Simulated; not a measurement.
# Hf2Te2Ir2, r2SCAN with spin-orbit coupling: a self-consistent calculation at fixed positions

Program: an electronic-structure code (development build), plane waves with its own PAW datasets. The cell is a known structure type with other elements put in, at an estimated volume. It was generated, and needn't be a real material.

## Input

Lengths are in Å, energies in eV and positions fractional. Keys for the starting density, mixing and convergence are left out.

```yaml
crystal:
  lattice:
    - [3.800031, 0.0, 0.0]
    - [0.0, 3.800031, 0.0]
    - [0.0, 0.0, 8.346321]
  atoms:
    - { symbol: Hf, position: [0.0, 0.5, 0.241] }
    - { symbol: Hf, position: [0.5, 0.0, 0.759] }
    - { symbol: Te, position: [0.0, 0.5, 0.62] }
    - { symbol: Te, position: [0.5, 0.0, 0.38] }
    - { symbol: Ir, position: [0.0, 0.0, 0.0], spin: 1, spin_axis: [0.0, 0.0, 1.0] }
    - { symbol: Ir, position: [0.5, 0.5, 0.0], spin: 1, spin_axis: [0.0, 0.0, 1.0] }
kpoints:
  mp_grid: { grid: [5, 5, 2], shift: [0.5, 0.5, 0.0] }
magnetization:
  noncollinear: true
  spin_orbit: true
scf:
  occupations: { method: fermi_dirac }
hamiltonian:
  pseudopotentials: { kind: paw_fr }
  xc: r2scan
basis:
  ecutwfc: 500
```

## Result

- Free energy: -69233.6201 eV per cell, -11538.9367 eV per atom (its zero depends on the PAW datasets)
- Energy extrapolated to zero smearing: -69233.5589 eV per cell
- Valence electrons: 118
- k-points at the start of the run: 12
- Spin: spinor wavefunctions, with every site's spin moment under 0.01 μB

Electrons near each atom are the smooth valence density's integral over a sphere (radii in Å: Hf 1.40, Te 1.40, Ir 1.40). The spheres may overlap, only waves up to 11 Å⁻¹ are summed, and the values aren't ionic charges.

| Atom | Electrons |
|---|---|
| Hf 1 | 24.08 |
| Hf 2 | 24.08 |
| Te 3 | 14.34 |
| Te 4 | 14.34 |
| Ir 5 | 16.16 |
| Ir 6 | 16.16 |

Long-wave Fourier components of the smooth valence density, as its integral over the cell times exp(-iG·r), in electrons:

| h k l | d, Å | Re | Im |
|---|---|---|---|
| 0 0 1 | 8.346 | 12.9 | 0.00 |
| 0 0 2 | 4.173 | -14.0 | 0.00 |
| 0 1 1 | 3.458 | 0.00 | 23.3 |
| 0 1 -1 | 3.458 | 0.00 | -23.3 |
| 1 0 1 | 3.458 | 0.00 | -23.3 |
| 1 0 -1 | 3.458 | 0.00 | 23.3 |
| 0 1 2 | 2.810 | 0.00 | 21.6 |
| 0 1 -2 | 2.810 | 0.00 | -21.6 |
| 1 0 2 | 2.810 | 0.00 | -21.6 |
| 1 0 -2 | 2.810 | 0.00 | 21.6 |
| 0 0 3 | 2.782 | 23.9 | 0.00 |
| 1 1 0 | 2.687 | -31.4 | 0.00 |
| 1 -1 0 | 2.687 | -31.4 | 0.00 |
| 1 1 1 | 2.558 | 26.6 | 0.00 |

This state isn't known to be the ground state.
